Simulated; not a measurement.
# N8, a composed functional: a self-consistent calculation at fixed positions

Program: an electronic-structure code (development build), plane waves with its own PAW datasets. The cell matches entry 9008571 of the Crystallography Open Database, at 1.000 times its volume per atom.

## Input

Lengths are in Å, energies in eV and positions fractional. Keys for the starting density, mixing and convergence are left out.

```yaml
crystal:
  lattice:
    - [5.644, 0.0, 0.0]
    - [0.0, 5.644, 0.0]
    - [0.0, 0.0, 5.644]
  atoms:
    - { symbol: "N", position: [0.054, 0.054, 0.054] }
    - { symbol: "N", position: [0.446, 0.946, 0.554] }
    - { symbol: "N", position: [0.554, 0.446, 0.946] }
    - { symbol: "N", position: [0.946, 0.554, 0.446] }
    - { symbol: "N", position: [0.946, 0.946, 0.946] }
    - { symbol: "N", position: [0.554, 0.054, 0.446] }
    - { symbol: "N", position: [0.446, 0.554, 0.054] }
    - { symbol: "N", position: [0.054, 0.446, 0.554] }
kpoints:
  mp_grid: { grid: [3, 3, 3], shift: [0.0, 0.0, 0.0] }
magnetization:
  spin_polarized: false
scf:
  occupations: { method: gaussian, width: 0.0735 }
  lower_state_search: "off"
hamiltonian:
  pseudopotentials: { kind: paw }
  xc: { exchange: { rpw86: 0.57, pbe: 0.43 }, correlation: pbe }
basis:
  ecutwfc: 420
```

## Result

- Free energy: -3092.6528 eV per cell, -386.5816 eV per atom (its zero depends on the PAW datasets)
- Energy extrapolated to zero smearing: -3092.6528 eV per cell
- Valence electrons: 40
- k-points at the start of the run: 4
- Spin: not polarised

Electrons near each atom are the smooth valence density's integral over a sphere (radii in Å: N 1.02). The spheres may overlap, only waves up to 11 Å⁻¹ are summed, and the values aren't ionic charges.

| Atom | Electrons |
|---|---|
| N 1 | 5.70 |
| N 2 | 5.70 |
| N 3 | 5.70 |
| N 4 | 5.70 |
| N 5 | 5.70 |
| N 6 | 5.70 |
| N 7 | 5.70 |
| N 8 | 5.70 |

Long-wave Fourier components of the smooth valence density, as its integral over the cell times exp(-iG·r), in electrons:

| h k l | d, Å | Re | Im |
|---|---|---|---|
| 1 1 1 | 3.259 | 23.0 | 0.00 |
| 1 1 -1 | 3.259 | 23.0 | 0.00 |
| 1 -1 1 | 3.259 | 23.0 | 0.00 |
| 1 -1 -1 | 3.259 | 23.0 | 0.00 |
| 0 0 2 | 2.822 | 18.9 | 0.00 |
| 0 2 0 | 2.822 | 18.9 | 0.00 |
| 2 0 0 | 2.822 | 18.9 | 0.00 |
| 0 2 1 | 2.524 | -4.99 | 0.00 |
| 0 2 -1 | 2.524 | 4.99 | 0.00 |
| 1 0 2 | 2.524 | -4.99 | 0.00 |
| 1 0 -2 | 2.524 | 4.99 | 0.00 |
| 2 1 0 | 2.524 | -4.99 | 0.00 |
| 2 -1 0 | 2.524 | 4.99 | 0.00 |
| 1 1 2 | 2.304 | -4.12 | 0.00 |

This state isn't known to be the ground state.
